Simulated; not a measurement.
# Sr2F2Zn2P2, PBE: a self-consistent calculation at fixed positions

Program: an electronic-structure code (development build), plane waves with its own PAW datasets. The cell is strained, with displaced atoms. It was generated, and needn't be a real material.

## Input

Lengths are in Å, energies in eV and positions fractional. Keys for the starting density, mixing and convergence are left out.

```yaml
crystal:
  lattice:
    - [4.055188, 0.017779, -0.032914]
    - [0.017779, 3.850038, -0.062918]
    - [-0.07357, -0.140635, 8.766778]
  atoms:
    - { symbol: Sr, position: [0.203778, 0.215563, 0.341787] }
    - { symbol: Sr, position: [0.740839, 0.822103, 0.682773] }
    - { symbol: F, position: [0.211304, 0.794214, 0.499216] }
    - { symbol: F, position: [0.72405, 0.229462, 0.508596] }
    - { symbol: Zn, position: [0.205777, 0.796578, 0.016998] }
    - { symbol: Zn, position: [0.659718, 0.272089, 0.004568] }
    - { symbol: P, position: [0.712259, 0.668679, 0.204283] }
    - { symbol: P, position: [0.236857, 0.226024, 0.854567] }
kpoints:
  mp_grid: { grid: [5, 5, 2], shift: [0.5, 0.0, 0.0] }
magnetization:
  spin_polarized: false
scf:
  occupations: { method: fermi_dirac }
  lower_state_search: "off"
hamiltonian:
  pseudopotentials: { kind: paw }
  xc: pbe
basis:
  ecutwfc: 420
```

## Result

- Free energy: -16862.4610 eV per cell, -2107.8076 eV per atom (its zero depends on the PAW datasets)
- Energy extrapolated to zero smearing: -16862.4608 eV per cell
- Valence electrons: 68
- k-points at the start of the run: 26
- Spin: not polarised

Electrons near each atom are the smooth valence density's integral over a sphere (radii in Å: Sr 1.40, F 0.96, Zn 1.40, P 1.39). The spheres may overlap, only waves up to 11 Å⁻¹ are summed, and the values aren't ionic charges.

| Atom | Electrons |
|---|---|
| Sr 1 | 8.20 |
| Sr 2 | 8.13 |
| F 3 | 6.75 |
| F 4 | 6.74 |
| Zn 5 | 11.47 |
| Zn 6 | 11.64 |
| P 7 | 4.57 |
| P 8 | 4.88 |

Long-wave Fourier components of the smooth valence density, as its integral over the cell times exp(-iG·r), in electrons:

| h k l | d, Å | Re | Im |
|---|---|---|---|
| 0 0 1 | 8.762 | 4.53 | -1.37 |
| 0 0 2 | 4.381 | 21.6 | -0.82 |
| 1 0 0 | 4.055 | -1.08 | -0.91 |
| 0 1 0 | 3.848 | 6.89 | -1.31 |
| 1 0 -1 | 3.703 | 2.59 | -0.25 |
| 1 0 1 | 3.657 | -10.1 | -2.45 |
| 0 1 -1 | 3.566 | 1.21 | -2.70 |
| 0 1 1 | 3.482 | -6.77 | 2.34 |
| 1 0 -2 | 3.000 | -11.6 | -4.73 |
| 1 0 2 | 2.952 | 7.56 | -1.34 |
| 0 1 -2 | 2.939 | -7.92 | -1.94 |
| 0 0 3 | 2.921 | 11.1 | -2.77 |
| 0 1 2 | 2.846 | 12.0 | -2.56 |
| 1 1 0 | 2.803 | 15.5 | 2.73 |

This state isn't known to be the ground state.
